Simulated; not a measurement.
# O6Ti2Ba2, r2SCAN +U: a self-consistent calculation at fixed positions

Program: an electronic-structure code (development build), plane waves with its own PAW datasets. The cell matches entry 1542189 of the Crystallography Open Database, at 1.021 times its volume per atom.

## Input

Lengths are in Å, energies in eV and positions fractional. Keys for the starting density, mixing and convergence are left out.

```yaml
crystal:
  lattice:
    - [4.11086252, 4.11086252, 0.0]
    - [0.0, 4.11086252, 4.11086252]
    - [4.11086252, 0.0, 4.11086252]
  atoms:
    - { symbol: O, position: [0.25, 0.75, 0.75], spin: 0.0 }
    - { symbol: O, position: [0.75, 0.25, 0.25], spin: 0.0 }
    - { symbol: O, position: [0.25, 0.75, 0.25], spin: 0.0 }
    - { symbol: O, position: [0.75, 0.25, 0.75], spin: 0.0 }
    - { symbol: O, position: [0.25, 0.25, 0.75], spin: 0.0 }
    - { symbol: O, position: [0.75, 0.75, 0.25], spin: 0.0 }
    - { symbol: Ti, position: [0.25, 0.25, 0.25], spin: 1.0 }
    - { symbol: Ti, position: [0.75, 0.75, 0.75], spin: 1.0 }
    - { symbol: Ba, position: [0.0, 0.0, 0.0], spin: 0.0 }
    - { symbol: Ba, position: [0.5, 0.5, 0.5], spin: 0.0 }
kpoints:
  mp_grid: { grid: [4, 4, 4], shift: [0.0, 0.0, 0.0] }
magnetization:
  spin_polarized: true
scf:
  occupations: { method: fermi_dirac }
  lower_state_search: full
hamiltonian:
  pseudopotentials: { kind: paw }
  xc: r2scan
  hubbard:
    projectors: all-electron-ortho-atomic
    sites: [{ species: Ti, l: d, u: 3.18, j: 0.64 }]
basis:
  ecutwfc: 500
```

## Result

- Free energy: -20332.9206 eV per cell, -2033.2921 eV per atom (its zero depends on the PAW datasets)
- Energy extrapolated to zero smearing: -20332.8679 eV per cell
- Valence electrons: 80
- k-points at the start of the run: 36 (the crystal's symmetry wasn't imposed)
- Spin: collinear
- Total spin moment of the cell: about 0.0 μB

Electrons near each atom are the smooth valence density's integral over a sphere (radii in Å: O 0.95, Ti 1.40, Ba 1.40). The spheres may overlap, only waves up to 11 Å⁻¹ are summed, and the values aren't ionic charges. The spin moments are the program's own, from other spheres that don't overlap.

| Atom | Electrons | Spin moment, μB |
|---|---|---|
| O 1 | 5.76 | 0.00 |
| O 2 | 5.76 | 0.00 |
| O 3 | 5.76 | 0.00 |
| O 4 | 5.76 | 0.00 |
| O 5 | 5.76 | 0.00 |
| O 6 | 5.76 | 0.00 |
| Ti 7 | 10.20 | -1.80 |
| Ti 8 | 10.20 | 1.80 |
| Ba 9 | 8.57 | 0.00 |
| Ba 10 | 8.57 | 0.00 |

Long-wave Fourier components of the smooth valence density, as its integral over the cell times exp(-iG·r), in electrons:

| h k l | d, Å | Re | Im |
|---|---|---|---|
| 0 1 1 | 4.111 | 4.13 | 0.00 |
| 1 0 1 | 4.111 | 4.13 | 0.00 |
| 1 1 0 | 4.111 | 4.13 | 0.00 |
| 0 1 -1 | 2.907 | 11.8 | 0.00 |
| 1 0 -1 | 2.907 | 11.8 | 0.00 |
| 1 1 2 | 2.907 | 11.8 | 0.00 |
| 1 2 1 | 2.907 | 11.8 | 0.00 |
| 1 -1 0 | 2.907 | 11.8 | 0.00 |
| 2 1 1 | 2.907 | 11.8 | 0.00 |
| 0 0 2 | 2.373 | -30.4 | 0.00 |
| 0 2 0 | 2.373 | -30.4 | 0.00 |
| 2 0 0 | 2.373 | -30.4 | 0.00 |
| 2 2 2 | 2.373 | -30.4 | 0.00 |
| 0 2 2 | 2.055 | 31.7 | 0.00 |

This state isn't known to be the ground state.
